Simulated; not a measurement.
# Pt3BLa, PBE: a self-consistent calculation at fixed positions

Program: an electronic-structure code (development build), plane waves with its own PAW datasets. The cell is a known structure type with other elements put in, at an estimated volume. It was generated, and needn't be a real material.

## Input

Lengths are in Å, energies in eV and positions fractional. Keys for the starting density, mixing and convergence are left out.

```yaml
crystal:
  lattice:
    - [3.99977, 0.0, 0.0]
    - [0.0, 3.99977, 0.0]
    - [0.0, 0.0, 5.067043]
  atoms:
    - { symbol: Pt, position: [0.0, 0.5, 0.5] }
    - { symbol: Pt, position: [0.5, 0.0, 0.5] }
    - { symbol: B, position: [0.5, 0.5, 0.665] }
    - { symbol: La, position: [0.0, 0.0, 0.0] }
    - { symbol: Pt, position: [0.5, 0.5, 0.1076] }
kpoints:
  mp_grid: { grid: [5, 5, 4], shift: [0.5, 0.5, 0.5] }
magnetization:
  spin_polarized: false
scf:
  occupations: { method: fermi_dirac }
  lower_state_search: "off"
hamiltonian:
  pseudopotentials: { kind: paw }
  xc: pbe
basis:
  ecutwfc: 420
```

## Result

- Free energy: -43979.3504 eV per cell, -8795.8701 eV per atom (its zero depends on the PAW datasets)
- Energy extrapolated to zero smearing: -43979.3427 eV per cell
- Valence electrons: 68
- k-points at the start of the run: 12
- Spin: not polarised

Electrons near each atom are the smooth valence density's integral over a sphere (radii in Å: Pt 1.40, B 1.15, La 1.40). The spheres may overlap, only waves up to 11 Å⁻¹ are summed, and the values aren't ionic charges.

| Atom | Electrons |
|---|---|
| Pt 1 | 17.20 |
| Pt 2 | 17.20 |
| B 3 | 3.09 |
| La 4 | 8.37 |
| Pt 5 | 17.24 |

Long-wave Fourier components of the smooth valence density, as the integral over the cell of the density times exp(-iG·r), in electrons:

| h k l | d, Å | Re | Im |
|---|---|---|---|
| 0 0 1 | 5.067 | -11.8 | -7.36 |
| 0 1 0 | 4.000 | -9.30 | 0.00 |
| 1 0 0 | 4.000 | -9.30 | 0.00 |
| 0 1 1 | 3.139 | -3.87 | 5.78 |
| 0 1 -1 | 3.139 | -3.87 | -5.78 |
| 1 0 1 | 3.139 | -3.87 | 5.78 |
| 1 0 -1 | 3.139 | -3.87 | -5.78 |
| 1 1 0 | 2.828 | -5.41 | 0.00 |
| 1 -1 0 | 2.828 | -5.41 | 0.00 |
| 0 0 2 | 2.534 | 22.4 | -9.77 |
| 1 1 1 | 2.470 | 26.6 | -4.69 |
| 1 1 -1 | 2.470 | 26.6 | 4.69 |
| 1 -1 1 | 2.470 | 26.6 | -4.69 |
| 1 -1 -1 | 2.470 | 26.6 | 4.69 |

This state isn't known to be the ground state.
